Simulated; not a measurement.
# Pb2Ir3S2, HSE06: a self-consistent calculation at fixed positions

Program: an electronic-structure code (development build), plane waves with its own PAW datasets. The cell is a known structure type with other elements put in, then strained and with its atoms displaced. It was generated, and needn't be a real material.

## Input

Lengths are in Å, energies in eV and positions fractional. Keys for the starting density, mixing and convergence are left out.

```yaml
crystal:
  lattice:
    - [2.860951, -1.901794, -5.024763]
    - [-0.000181, 3.226461, -4.820824]
    - [2.610538, 1.75701, 4.922606]
  atoms:
    - { symbol: Pb, position: [0.99784, 0.003835, 0.964294] }
    - { symbol: Pb, position: [0.482478, 0.542555, 0.490625] }
    - { symbol: Ir, position: [0.50818, 0.997525, 0.479862] }
    - { symbol: Ir, position: [0.028083, 0.507711, 0.486903] }
    - { symbol: Ir, position: [0.076908, 0.955616, 0.539563] }
    - { symbol: S, position: [0.211761, 0.294121, 0.851405] }
    - { symbol: S, position: [0.69726, 0.732791, 0.140608] }
kpoints:
  mp_grid: { grid: [2, 2, 2], shift: [0, 0, 0] }
magnetization:
  spin_polarized: false
scf:
  occupations: { method: fermi_dirac, width: 0.0154 }
hamiltonian:
  pseudopotentials: { kind: paw }
  xc: hse06
basis:
  ecutwfc: 420
```

## Result

The hybrid ran on the mesh above. Its free energy and density were then corrected to a 4×4×4 mesh, by adding the change that a PBE run showed between the two meshes.

- Free energy: -61434.0419 eV per cell, -8776.2917 eV per atom (its zero depends on the PAW datasets)
- Valence electrons: 91
- k-points at the start of the run: 8
- Spin: not polarised

Electrons near each atom are the smooth valence density's integral over a sphere (radii in Å: Pb 1.40, Ir 1.40, S 1.32). The spheres may overlap, only waves up to 11 Å⁻¹ are summed, and the values aren't ionic charges.

| Atom | Electrons |
|---|---|
| Pb 1 | 12.17 |
| Pb 2 | 12.17 |
| Ir 3 | 16.05 |
| Ir 4 | 16.13 |
| Ir 5 | 16.65 |
| S 6 | 5.91 |
| S 7 | 5.59 |

Long-wave Fourier components of the smooth valence density, as its integral over the cell times exp(-iG·r), in electrons:

| h k l | d, Å | Re | Im |
|---|---|---|---|
| 1 1 -1 | 4.914 | 9.40 | -7.85 |
| 1 0 0 | 4.740 | 11.4 | -9.15 |
| 0 1 0 | 4.690 | 11.8 | 7.22 |
| 0 0 1 | 4.482 | -34.3 | 2.31 |
| 1 0 -1 | 4.280 | 1.11 | 0.78 |
| 0 1 -1 | 3.980 | 0.93 | -11.2 |
| 1 1 0 | 3.970 | -0.45 | -2.32 |
| 2 1 -1 | 3.033 | 9.02 | 1.51 |
| 1 -1 0 | 2.930 | 6.13 | -0.12 |
| 1 1 -2 | 2.900 | 6.66 | 4.52 |
| 1 2 -1 | 2.897 | 9.24 | -5.79 |
| 0 1 1 | 2.803 | 7.21 | -1.58 |
| 1 0 1 | 2.732 | 9.62 | 11.4 |
| 2 1 -2 | 2.612 | 11.9 | -0.19 |

This state isn't known to be the ground state.
